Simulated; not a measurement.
# LuSn3, r2SCAN: a self-consistent calculation at fixed positions

Program: an electronic-structure code (development build), plane waves with its own PAW datasets. The cell is a known structure type with other elements put in, at an estimated volume, with no exact symmetry. It was generated, and needn't be a real material.

## Input

Lengths are in Å, energies in eV and positions fractional. Keys for the starting density, mixing and convergence are left out.

```yaml
crystal:
  lattice:
    - [4.67238132, -0.00763176, 0.01104621]
    - [-0.00763176, 4.6737568, -0.00108765]
    - [0.01104621, -0.00108765, 4.69006353]
  atoms:
    - { symbol: Lu, position: [0.993416, 0.998415, 0.047522] }
    - { symbol: Sn, position: [0.026619, 0.493425, 0.488994] }
    - { symbol: Sn, position: [0.526822, 0.008498, 0.506092] }
    - { symbol: Sn, position: [0.478449, 0.529104, 0.03531] }
kpoints:
  mp_grid: { grid: [4, 4, 4], shift: [0.0, 0.0, 0.5] }
magnetization:
  spin_polarized: false
scf:
  occupations: { method: fermi_dirac }
  lower_state_search: "off"
hamiltonian:
  pseudopotentials: { kind: paw }
  xc: r2scan
basis:
  ecutwfc: 500
```

## Result

- Free energy: -32860.4628 eV per cell, -8215.1157 eV per atom (its zero depends on the PAW datasets)
- Energy extrapolated to zero smearing: -32860.4258 eV per cell
- Valence electrons: 67
- k-points at the start of the run: 32
- Spin: not polarised

Electrons near each atom are the smooth valence density's integral over a sphere (radii in Å: Lu 1.40, Sn 1.40). The spheres may overlap, only waves up to 11 Å⁻¹ are summed, and the values aren't ionic charges.

| Atom | Electrons |
|---|---|
| Lu 1 | 22.81 |
| Sn 2 | 12.26 |
| Sn 3 | 12.24 |
| Sn 4 | 12.26 |

Long-wave Fourier components of the smooth valence density, as the integral over the cell of the density times exp(-iG·r), in electrons:

| h k l | d, Å | Re | Im |
|---|---|---|---|
| 0 0 1 | 4.690 | 8.80 | -8.90 |
| 0 1 0 | 4.674 | 10.1 | 1.17 |
| 1 0 0 | 4.672 | 10.0 | -0.58 |
| 1 0 1 | 3.318 | 8.45 | -4.82 |
| 0 1 -1 | 3.311 | 8.31 | 5.08 |
| 0 1 1 | 3.310 | 9.09 | 0.10 |
| 1 -1 0 | 3.310 | 8.97 | 6.16 |
| 1 0 -1 | 3.302 | 8.80 | 3.90 |
| 1 1 0 | 3.299 | 9.41 | 3.57 |
| 1 -1 1 | 2.709 | 37.5 | -5.71 |
| 1 1 1 | 2.702 | 37.2 | -8.23 |
| 1 -1 -1 | 2.700 | 35.9 | 6.41 |
| 1 1 -1 | 2.695 | 36.8 | 4.02 |
| 0 0 2 | 2.345 | 30.3 | -10.5 |

This state isn't known to be the ground state.
